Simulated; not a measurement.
# Rh2TmSi2, PBE +U: a self-consistent calculation at fixed positions

Program: an electronic-structure code (development build), plane waves with its own PAW datasets. The cell is a known structure type with other elements put in, at an estimated volume. It was generated, and needn't be a real material.

## Input

Lengths are in Å, energies in eV and positions fractional. Keys for the starting density, mixing and convergence are left out.

```yaml
crystal:
  lattice:
    - [0.0, 4.04797414, 0.0]
    - [4.04797414, 0.0, 0.0]
    - [2.02398657, 2.02398657, -5.05239616]
  atoms:
    - { symbol: Rh, position: [0.75, 0.25, 0.5] }
    - { symbol: Rh, position: [0.25, 0.75, 0.5] }
    - { symbol: Tm, position: [0.0, 0.0, 0.0] }
    - { symbol: Si, position: [0.383, 0.383, 0.234] }
    - { symbol: Si, position: [0.617, 0.617, 0.766] }
kpoints:
  mp_grid: { grid: [5, 5, 4], shift: [0.5, 0.5, 0.0] }
magnetization:
  spin_polarized: true
scf:
  occupations: { method: fermi_dirac, width: 0.0208 }
hamiltonian:
  pseudopotentials: { kind: paw }
  xc: pbe
  hubbard: { projectors: atomic, sites: [{ species: Rh, l: d, u_eff: 3.7 }] }
basis:
  ecutwfc: 420
```

## Result

- Free energy: -26990.9795 eV per cell, -5398.1959 eV per atom (its zero depends on the PAW datasets)
- Energy extrapolated to zero smearing: -26990.9748 eV per cell
- Valence electrons: 65
- k-points at the start of the run: 51 (the crystal's symmetry wasn't imposed)
- Spin: collinear
- Total spin moment of the cell: about 1.4 μB

Electrons near each atom are the smooth valence density's integral over a sphere (radii in Å: Rh 1.40, Tm 1.40, Si 1.40). The spheres may overlap, only waves up to 11 Å⁻¹ are summed, and the values aren't ionic charges. The spin moments are the program's own, from other spheres that don't overlap.

| Atom | Electrons | Spin moment, μB |
|---|---|---|
| Rh 1 | 16.57 | -0.01 |
| Rh 2 | 16.57 | -0.01 |
| Tm 3 | 20.80 | 1.42 |
| Si 4 | 3.78 | 0.00 |
| Si 5 | 3.78 | 0.00 |

Long-wave Fourier components of the smooth valence density, as its integral over the cell times exp(-iG·r), in electrons:

| h k l | d, Å | Re | Im |
|---|---|---|---|
| 0 0 1 | 5.052 | -8.63 | 0.00 |
| 0 1 0 | 3.758 | 15.0 | 0.00 |
| 1 0 0 | 3.758 | 15.0 | 0.00 |
| 0 1 1 | 3.758 | 15.0 | 0.00 |
| 1 0 1 | 3.758 | 15.0 | 0.00 |
| 1 -1 0 | 2.862 | -3.56 | 0.00 |
| 1 1 1 | 2.862 | -3.57 | 0.00 |
| 0 1 -1 | 2.589 | 15.0 | 0.00 |
| 1 0 -1 | 2.589 | 15.0 | 0.00 |
| 0 1 2 | 2.589 | 15.0 | 0.00 |
| 1 0 2 | 2.589 | 15.0 | 0.00 |
| 0 0 2 | 2.526 | 31.1 | 0.00 |
| 1 1 0 | 2.490 | 31.9 | 0.00 |
| 1 -1 1 | 2.490 | 31.9 | 0.00 |

This state isn't known to be the ground state. An open f shell has many self-consistent states, and a run often ends in a higher one.
